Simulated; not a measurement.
# TlClO4, r2SCAN: a self-consistent calculation at fixed positions

Program: an electronic-structure code (development build), plane waves with its own PAW datasets. The cell matches entry 1010570 of the Crystallography Open Database, at 1.020 times its volume per atom.

## Input

Lengths are in Å, energies in eV and positions fractional. Keys for the starting density, mixing and convergence are left out.

```yaml
crystal:
  lattice:
    - [0.0, 3.829755, 3.829755]
    - [3.829755, 0.0, 3.829755]
    - [3.829755, 3.829755, 0.0]
  atoms:
    - { symbol: Tl, position: [0.5, 0.5, 0.5] }
    - { symbol: Cl, position: [0.0, 0.0, 0.0] }
    - { symbol: O, position: [0.127, 0.127, 0.127] }
    - { symbol: O, position: [0.619, 0.127, 0.127] }
    - { symbol: O, position: [0.127, 0.127, 0.619] }
    - { symbol: O, position: [0.127, 0.619, 0.127] }
kpoints:
  mp_grid: { grid: [4, 4, 4], shift: [0.0, 0.0, 0.0] }
magnetization:
  spin_polarized: false
scf:
  occupations: { method: fermi_dirac }
  lower_state_search: "off"
hamiltonian:
  pseudopotentials: { kind: paw }
  xc: r2scan
basis:
  ecutwfc: 500
```

## Result

- Free energy: -14804.5827 eV per cell, -2467.4305 eV per atom (its zero depends on the PAW datasets)
- Energy extrapolated to zero smearing: -14804.5827 eV per cell
- Valence electrons: 44
- k-points at the start of the run: 8
- Spin: not polarised

Electrons near each atom are the smooth valence density's integral over a sphere (radii in Å: Tl 1.40, Cl 1.28, O 0.95). The spheres may overlap, only waves up to 11 Å⁻¹ are summed, and the values aren't ionic charges.

| Atom | Electrons |
|---|---|
| Tl 1 | 11.08 |
| Cl 2 | 7.47 |
| O 3 | 5.53 |
| O 4 | 5.53 |
| O 5 | 5.53 |
| O 6 | 5.53 |

Long-wave Fourier components of the smooth valence density, as its integral over the cell times exp(-iG·r), in electrons:

| h k l | d, Å | Re | Im |
|---|---|---|---|
| 0 1 0 | 4.422 | 2.33 | -7.67 |
| 1 0 0 | 4.422 | 2.33 | -7.67 |
| 0 0 1 | 4.422 | 2.33 | -7.67 |
| 1 1 1 | 4.422 | 2.33 | 7.67 |
| 0 1 1 | 3.830 | 12.2 | 0.00 |
| 1 0 1 | 3.830 | 12.2 | 0.00 |
| 1 1 0 | 3.830 | 12.2 | 0.00 |
| 1 -1 0 | 2.708 | 8.55 | 0.00 |
| 0 1 -1 | 2.708 | 8.55 | 0.00 |
| 1 0 -1 | 2.708 | 8.55 | 0.00 |
| 1 2 1 | 2.708 | 8.55 | 0.00 |
| 2 1 1 | 2.708 | 8.55 | 0.00 |
| 1 1 2 | 2.708 | 8.55 | 0.00 |
| 1 2 0 | 2.309 | -8.18 | -5.03 |

This state isn't known to be the ground state.
